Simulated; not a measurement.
# TeRb2Cl6, a composed functional: a self-consistent calculation at fixed positions

Program: an electronic-structure code (development build), plane waves with its own PAW datasets. The cell matches entry 1010190 of the Crystallography Open Database, at 1.011 times its volume per atom.

## Input

Lengths are in Å, energies in eV and positions fractional. Keys for the starting density, mixing and convergence are left out.

```yaml
crystal:
  lattice:
    - [0.0, 5.135843, 5.135843]
    - [5.135843, 0.0, 5.135843]
    - [5.135843, 5.135843, 0.0]
  atoms:
    - { symbol: Te, position: [0.0, 0.0, 0.0] }
    - { symbol: Rb, position: [0.25, 0.25, 0.25] }
    - { symbol: Rb, position: [0.75, 0.75, 0.75] }
    - { symbol: Cl, position: [0.755, 0.245, 0.245] }
    - { symbol: Cl, position: [0.245, 0.755, 0.245] }
    - { symbol: Cl, position: [0.245, 0.755, 0.755] }
    - { symbol: Cl, position: [0.755, 0.245, 0.755] }
    - { symbol: Cl, position: [0.245, 0.245, 0.755] }
    - { symbol: Cl, position: [0.755, 0.755, 0.245] }
kpoints:
  mp_grid: { grid: [3, 3, 3], shift: [0.0, 0.0, 0.0] }
magnetization:
  spin_polarized: false
scf:
  occupations: { method: gaussian, width: 0.0436 }
  lower_state_search: "off"
hamiltonian:
  pseudopotentials: { kind: paw }
  xc: { exchange: rpw86, correlation: none }
basis:
  ecutwfc: 420
```

## Result

- Free energy: -19935.8544 eV per cell, -2215.0949 eV per atom (its zero depends on the PAW datasets)
- Energy extrapolated to zero smearing: -19935.8544 eV per cell
- Valence electrons: 76
- k-points at the start of the run: 4
- Spin: not polarised

Electrons near each atom are the smooth valence density's integral over a sphere (radii in Å: Te 1.40, Rb 1.40, Cl 1.28). The spheres may overlap, only waves up to 11 Å⁻¹ are summed, and the values aren't ionic charges.

| Atom | Electrons |
|---|---|
| Te 1 | 13.89 |
| Rb 2 | 7.40 |
| Rb 3 | 7.40 |
| Cl 4 | 6.20 |
| Cl 5 | 6.20 |
| Cl 6 | 6.20 |
| Cl 7 | 6.20 |
| Cl 8 | 6.20 |
| Cl 9 | 6.20 |

Long-wave Fourier components of the smooth valence density, as its integral over the cell times exp(-iG·r), in electrons:

| h k l | d, Å | Re | Im |
|---|---|---|---|
| 0 1 0 | 5.930 | 14.4 | 0.00 |
| 1 0 0 | 5.930 | 14.4 | 0.00 |
| 1 1 1 | 5.930 | 14.4 | 0.00 |
| 0 0 1 | 5.930 | 14.4 | 0.00 |
| 0 1 1 | 5.136 | 10.7 | 0.00 |
| 1 0 1 | 5.136 | 10.7 | 0.00 |
| 1 1 0 | 5.136 | 10.7 | 0.00 |
| 1 2 1 | 3.632 | 11.9 | 0.00 |
| 1 -1 0 | 3.632 | 11.9 | 0.00 |
| 2 1 1 | 3.632 | 11.9 | 0.00 |
| 0 1 -1 | 3.632 | 11.9 | 0.00 |
| 1 0 -1 | 3.632 | 11.9 | 0.00 |
| 1 1 2 | 3.632 | 11.9 | 0.00 |
| 0 2 1 | 3.097 | 9.21 | 0.00 |

This state isn't known to be the ground state.
